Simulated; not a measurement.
# K2HgBr6, r2SCAN: a self-consistent calculation at fixed positions

Program: an electronic-structure code (development build), plane waves with its own PAW datasets. The cell is a known structure type with other elements put in, at an estimated volume. It was generated, and needn't be a real material.

## Input

Lengths are in Å, energies in eV and positions fractional. Keys for the starting density, mixing and convergence are left out.

```yaml
crystal:
  lattice:
    - [0.0, 5.321989, 5.321989]
    - [5.321989, 0.0, 5.321989]
    - [5.321989, 5.321989, 0.0]
  atoms:
    - { symbol: K, position: [0.25, 0.25, 0.25] }
    - { symbol: K, position: [0.75, 0.75, 0.75] }
    - { symbol: Hg, position: [0.0, 0.0, 0.0] }
    - { symbol: Br, position: [0.7532, 0.2468, 0.2468] }
    - { symbol: Br, position: [0.2468, 0.7532, 0.2468] }
    - { symbol: Br, position: [0.2468, 0.7532, 0.7532] }
    - { symbol: Br, position: [0.7532, 0.2468, 0.7532] }
    - { symbol: Br, position: [0.2468, 0.2468, 0.7532] }
    - { symbol: Br, position: [0.7532, 0.7532, 0.2468] }
kpoints:
  mp_grid: { grid: [3, 3, 3], shift: [0.0, 0.0, 0.0] }
magnetization:
  spin_polarized: false
scf:
  occupations: { method: fermi_dirac }
  lower_state_search: "off"
hamiltonian:
  pseudopotentials: { kind: paw }
  xc: r2scan
basis:
  ecutwfc: 500
```

## Result

- Free energy: -33678.4384 eV per cell, -3742.0487 eV per atom (its zero depends on the PAW datasets)
- Energy extrapolated to zero smearing: -33678.3519 eV per cell
- Valence electrons: 80
- k-points at the start of the run: 4
- Spin: not polarised

Electrons near each atom are the smooth valence density's integral over a sphere (radii in Å: K 1.40, Hg 1.40, Br 1.40). The spheres may overlap, only waves up to 11 Å⁻¹ are summed, and the values aren't ionic charges.

| Atom | Electrons |
|---|---|
| K 1 | 7.77 |
| K 2 | 7.77 |
| Hg 3 | 18.61 |
| Br 4 | 6.03 |
| Br 5 | 6.03 |
| Br 6 | 6.03 |
| Br 7 | 6.03 |
| Br 8 | 6.03 |
| Br 9 | 6.03 |

Long-wave Fourier components of the smooth valence density, as its integral over the cell times exp(-iG·r), in electrons:

| h k l | d, Å | Re | Im |
|---|---|---|---|
| 0 0 1 | 6.145 | 18.2 | 0.00 |
| 0 1 0 | 6.145 | 18.2 | 0.00 |
| 1 0 0 | 6.145 | 18.2 | 0.00 |
| 1 1 1 | 6.145 | 18.2 | 0.00 |
| 0 1 1 | 5.322 | 13.3 | 0.00 |
| 1 0 1 | 5.322 | 13.3 | 0.00 |
| 1 1 0 | 5.322 | 13.3 | 0.00 |
| 0 1 -1 | 3.763 | 18.2 | 0.00 |
| 1 0 -1 | 3.763 | 18.2 | 0.00 |
| 1 1 2 | 3.763 | 18.2 | 0.00 |
| 1 2 1 | 3.763 | 18.2 | 0.00 |
| 1 -1 0 | 3.763 | 18.2 | 0.00 |
| 2 1 1 | 3.763 | 18.2 | 0.00 |
| 0 1 2 | 3.209 | 13.0 | 0.00 |

This state isn't known to be the ground state.
